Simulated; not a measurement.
# Au2Si2Sr, a composed functional: a self-consistent calculation at fixed positions

Program: an electronic-structure code (development build), plane waves with its own PAW datasets. The cell is a known structure type with other elements put in, at an estimated volume. It was generated, and needn't be a real material.

## Input

Lengths are in Å, energies in eV and positions fractional. Keys for the starting density, mixing and convergence are left out.

```yaml
crystal:
  lattice:
    - [0.0, 4.320975, 0.0]
    - [4.320975, 0.0, 0.0]
    - [2.160488, 2.160488, -5.241092]
  atoms:
    - { symbol: Au, position: [0.25, 0.75, 0.5] }
    - { symbol: Au, position: [0.75, 0.25, 0.5] }
    - { symbol: Si, position: [0.3711, 0.3711, 0.2578] }
    - { symbol: Si, position: [0.6289, 0.6289, 0.7422] }
    - { symbol: Sr, position: [0.0, 0.0, 0.0] }
kpoints:
  mp_grid: { grid: [5, 5, 4], shift: [0.5, 0.5, 0.0] }
magnetization:
  spin_polarized: false
scf:
  occupations: { method: fermi_dirac, width: 0.0482 }
  lower_state_search: "off"
hamiltonian:
  pseudopotentials: { kind: paw }
  xc: { exchange: r2scan, correlation: pbe }
basis:
  ecutwfc: 500
```

## Result

- Free energy: -31158.3896 eV per cell, -6231.6779 eV per atom (its zero depends on the PAW datasets)
- Energy extrapolated to zero smearing: -31158.3852 eV per cell
- Valence electrons: 56
- k-points at the start of the run: 33
- Spin: not polarised

Electrons near each atom are the smooth valence density's integral over a sphere (radii in Å: Au 1.40, Si 1.40, Sr 1.40). The spheres may overlap, only waves up to 11 Å⁻¹ are summed, and the values aren't ionic charges.

| Atom | Electrons |
|---|---|
| Au 1 | 18.10 |
| Au 2 | 18.10 |
| Si 3 | 3.51 |
| Si 4 | 3.51 |
| Sr 5 | 8.07 |

Long-wave Fourier components of the smooth valence density, as its integral over the cell times exp(-iG·r), in electrons:

| h k l | d, Å | Re | Im |
|---|---|---|---|
| 0 0 1 | 5.241 | -24.9 | 0.00 |
| 0 1 0 | 3.995 | 3.43 | 0.00 |
| 0 1 1 | 3.995 | 3.43 | 0.00 |
| 1 0 0 | 3.995 | 3.43 | 0.00 |
| 1 0 1 | 3.995 | 3.43 | 0.00 |
| 1 -1 0 | 3.055 | -17.0 | 0.00 |
| 1 1 1 | 3.055 | -17.0 | 0.00 |
| 0 1 2 | 2.717 | 5.15 | 0.00 |
| 0 1 -1 | 2.717 | 5.15 | 0.00 |
| 1 0 2 | 2.717 | 5.15 | 0.00 |
| 1 0 -1 | 2.717 | 5.15 | 0.00 |
| 1 1 0 | 2.640 | 24.5 | 0.00 |
| 1 1 2 | 2.640 | 24.5 | 0.00 |
| 1 -1 1 | 2.640 | 24.5 | 0.00 |

This state isn't known to be the ground state.
